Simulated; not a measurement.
# Ce2Na2C3O9, a composed functional: a self-consistent calculation at fixed positions

Program: an electronic-structure code (development build), plane waves with its own PAW datasets. The cell is a known structure type with other elements put in, then strained and with its atoms displaced. It was generated, and needn't be a real material.

## Input

Lengths are in Å, energies in eV and positions fractional. Keys for the starting density, mixing and convergence are left out.

```yaml
crystal:
  lattice:
    - [-5.029019, 0.053155, -0.017546]
    - [0.071875, -5.748892, 3.674664]
    - [-0.046664, 5.711513, 3.61665]
  atoms:
    - { symbol: Ce, position: [0.504779, 0.777746, 0.223281] }
    - { symbol: Ce, position: [0.492658, 0.204638, 0.77885] }
    - { symbol: Na, position: [0.996342, 0.9276, 0.933647] }
    - { symbol: Na, position: [0.507297, 0.602765, 0.611605] }
    - { symbol: C, position: [0.001816, 0.868194, 0.465767] }
    - { symbol: C, position: [0.000695, 0.470436, 0.880025] }
    - { symbol: O, position: [0.989852, 0.874479, 0.270696] }
    - { symbol: O, position: [0.997644, 0.266601, 0.870633] }
    - { symbol: O, position: [0.772322, 0.885714, 0.563109] }
    - { symbol: O, position: [0.229397, 0.562331, 0.868957] }
    - { symbol: O, position: [0.220751, 0.870471, 0.5701] }
    - { symbol: O, position: [0.768291, 0.560329, 0.868608] }
    - { symbol: C, position: [0.498725, 0.226072, 0.229708] }
    - { symbol: O, position: [0.501247, 0.039819, 0.044295] }
    - { symbol: O, position: [0.495544, 0.217179, 0.416037] }
    - { symbol: O, position: [0.50127, 0.41161, 0.206773] }
kpoints:
  mp_grid: { grid: [4, 3, 3], shift: [0.0, 0.5, 0.0] }
magnetization:
  spin_polarized: false
scf:
  occupations: { method: fermi_dirac }
  lower_state_search: "off"
hamiltonian:
  pseudopotentials: { kind: paw }
  xc: { exchange: { slater: 0.74, rpbe: 0.26 }, correlation: pbe }
basis:
  ecutwfc: 420
```

## Result

- Free energy: -21432.2300 eV per cell, -1339.5144 eV per atom (its zero depends on the PAW datasets)
- Energy extrapolated to zero smearing: -21431.8313 eV per cell
- Valence electrons: 108
- k-points at the start of the run: 19
- Spin: not polarised

Electrons near each atom are the smooth valence density's integral over a sphere (radii in Å: Ce 1.40, Na 1.40, C 1.06, O 0.95). The spheres may overlap, only waves up to 11 Å⁻¹ are summed, and the values aren't ionic charges.

| Atom | Electrons |
|---|---|
| Ce 1 | 9.39 |
| Ce 2 | 9.39 |
| Na 3 | 8.28 |
| Na 4 | 8.43 |
| C 5 | 5.66 |
| C 6 | 5.40 |
| O 7 | 5.85 |
| O 8 | 5.81 |
| O 9 | 5.93 |
| O 10 | 5.89 |
| O 11 | 5.90 |
| O 12 | 5.85 |
| C 13 | 5.59 |
| O 14 | 5.85 |
| O 15 | 5.91 |
| O 16 | 5.85 |

Long-wave Fourier components of the smooth valence density, as its integral over the cell times exp(-iG·r), in electrons:

| h k l | d, Å | Re | Im |
|---|---|---|---|
| 0 1 0 | 6.179 | 7.30 | 7.77 |
| 0 0 1 | 6.123 | 6.57 | 8.28 |
| 0 1 -1 | 5.729 | -10.6 | -0.10 |
| 1 0 0 | 5.028 | -15.7 | 0.75 |
| 1 -1 0 | 3.933 | 10.3 | -11.4 |
| 1 0 1 | 3.896 | 9.97 | 11.0 |
| 1 0 -1 | 3.876 | 8.76 | -11.1 |
| 1 1 0 | 3.868 | 8.98 | 12.0 |
| 1 -1 1 | 3.819 | -11.5 | -0.41 |
| 1 1 -1 | 3.741 | -12.3 | -0.47 |
| 0 1 1 | 3.646 | -1.27 | -16.3 |
| 0 2 -1 | 3.397 | -2.18 | -12.3 |
| 0 1 -2 | 3.369 | -0.30 | 10.5 |
| 0 2 0 | 3.090 | 1.28 | 8.29 |

This state isn't known to be the ground state.
